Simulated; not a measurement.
# PSrLi2S4, PBE: a self-consistent calculation at fixed positions

Program: an electronic-structure code (development build), plane waves with its own PAW datasets. The cell is a known structure type with other elements put in, at an estimated volume. It was generated, and needn't be a real material.

## Input

Lengths are in Å, energies in eV and positions fractional. Keys for the starting density, mixing and convergence are left out.

```yaml
crystal:
  lattice:
    - [-3.25618, 3.25618, 3.871818]
    - [3.25618, -3.25618, 3.871818]
    - [3.25618, 3.25618, -3.871818]
  atoms:
    - { symbol: P, position: [0.0, 0.0, 0.0] }
    - { symbol: Sr, position: [0.5, 0.5, 0.0] }
    - { symbol: Li, position: [0.25, 0.75, 0.5] }
    - { symbol: Li, position: [0.75, 0.25, 0.5] }
    - { symbol: S, position: [0.03526, 0.03526, 0.4132] }
    - { symbol: S, position: [0.96474, 0.37794, 0.0] }
    - { symbol: S, position: [0.62206, 0.62206, 0.5868] }
    - { symbol: S, position: [0.37794, 0.96474, 0.0] }
kpoints:
  mp_grid: { grid: [4, 4, 4], shift: [0.5, 0.5, 0.5] }
magnetization:
  spin_polarized: false
scf:
  occupations: { method: fermi_dirac, width: 0.072 }
  lower_state_search: "off"
hamiltonian:
  pseudopotentials: { kind: paw }
  xc: pbe
basis:
  ecutwfc: 420
```

## Result

- Free energy: -8325.6613 eV per cell, -1040.7077 eV per atom (its zero depends on the PAW datasets)
- Energy extrapolated to zero smearing: -8325.6323 eV per cell
- Valence electrons: 45
- k-points at the start of the run: 11
- Spin: not polarised

Electrons near each atom are the smooth valence density's integral over a sphere (radii in Å: P 1.39, Sr 1.40, Li 1.40, S 1.32). The spheres may overlap, only waves up to 11 Å⁻¹ are summed, and the values aren't ionic charges.

| Atom | Electrons |
|---|---|
| P 1 | 4.42 |
| Sr 2 | 8.02 |
| Li 3 | 2.92 |
| Li 4 | 2.92 |
| S 5 | 5.32 |
| S 6 | 5.32 |
| S 7 | 5.32 |
| S 8 | 5.32 |

Long-wave Fourier components of the smooth valence density, as its integral over the cell times exp(-iG·r), in electrons:

| h k l | d, Å | Re | Im |
|---|---|---|---|
| 1 0 0 | 4.984 | -1.54 | 0.00 |
| 0 1 0 | 4.984 | -1.54 | 0.00 |
| 0 1 -1 | 4.984 | -1.54 | 0.00 |
| 1 0 -1 | 4.984 | -1.54 | 0.00 |
| 0 0 1 | 4.605 | 6.48 | 0.00 |
| 1 -1 0 | 4.605 | 6.48 | 0.00 |
| 1 1 -1 | 3.872 | -4.02 | 0.00 |
| 1 -1 1 | 3.256 | 0.46 | 0.00 |
| 1 -1 -1 | 3.256 | 0.46 | 0.00 |
| 1 1 0 | 2.963 | 9.45 | -8.09 |
| 0 2 -1 | 2.963 | 9.45 | 8.09 |
| 1 1 -2 | 2.963 | 9.45 | -8.09 |
| 2 0 -1 | 2.963 | 9.45 | 8.09 |
| 0 1 1 | 2.726 | -3.79 | -3.96 |

This state isn't known to be the ground state.
